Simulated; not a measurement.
# NW, a composed functional: a self-consistent calculation at fixed positions

Program: an electronic-structure code (development build), plane waves with its own PAW datasets. The cell matches entry 1538664 of the Crystallography Open Database, at 0.985 times its volume per atom.

## Input

Lengths are in Å, energies in eV and positions fractional. Keys for the starting density, mixing and convergence are left out.

```yaml
crystal:
  lattice:
    - [0.0, 2.05439824, 2.05439824]
    - [2.05439824, 0.0, 2.05439824]
    - [2.05439824, 2.05439824, 0.0]
  atoms:
    - { symbol: "N", position: [0.5, 0.5, 0.5] }
    - { symbol: W, position: [0.0, 0.0, 0.0] }
kpoints:
  mp_grid: { grid: [7, 7, 7], shift: [0.0, 0.0, 0.0] }
magnetization:
  spin_polarized: false
scf:
  occupations: { method: fermi_dirac, width: 0.0409 }
  lower_state_search: "off"
hamiltonian:
  pseudopotentials: { kind: paw }
  xc: { exchange: { b88: 0.42, slater: 0.58 }, correlation: pbe }
basis:
  ecutwfc: 420
```

## Result

- Free energy: -10577.0822 eV per cell, -5288.5411 eV per atom (its zero depends on the PAW datasets)
- Energy extrapolated to zero smearing: -10577.0784 eV per cell
- Valence electrons: 19
- k-points at the start of the run: 20
- Spin: not polarised

Electrons near each atom are the smooth valence density's integral over a sphere (radii in Å: N 1.02, W 1.40). The spheres may overlap, only waves up to 11 Å⁻¹ are summed, and the values aren't ionic charges.

| Atom | Electrons |
|---|---|
| N 1 | 5.45 |
| W 2 | 13.67 |

Long-wave Fourier components of the smooth valence density, as its integral over the cell times exp(-iG·r), in electrons:

| h k l | d, Å | Re | Im |
|---|---|---|---|
| 0 0 1 | 2.372 | 2.70 | 0.00 |
| 0 1 0 | 2.372 | 2.70 | 0.00 |
| 1 0 0 | 2.372 | 2.70 | 0.00 |
| 1 1 1 | 2.372 | 2.70 | 0.00 |
| 0 1 1 | 2.054 | 6.31 | 0.00 |
| 1 0 1 | 2.054 | 6.31 | 0.00 |
| 1 1 0 | 2.054 | 6.31 | 0.00 |
| 0 1 -1 | 1.453 | 2.58 | 0.00 |
| 1 0 -1 | 1.453 | 2.58 | 0.00 |
| 1 1 2 | 1.453 | 2.58 | 0.00 |
| 1 2 1 | 1.453 | 2.58 | 0.00 |
| 1 -1 0 | 1.453 | 2.58 | 0.00 |
| 2 1 1 | 1.453 | 2.58 | 0.00 |
| 0 1 2 | 1.239 | 0.19 | 0.00 |

This state isn't known to be the ground state.
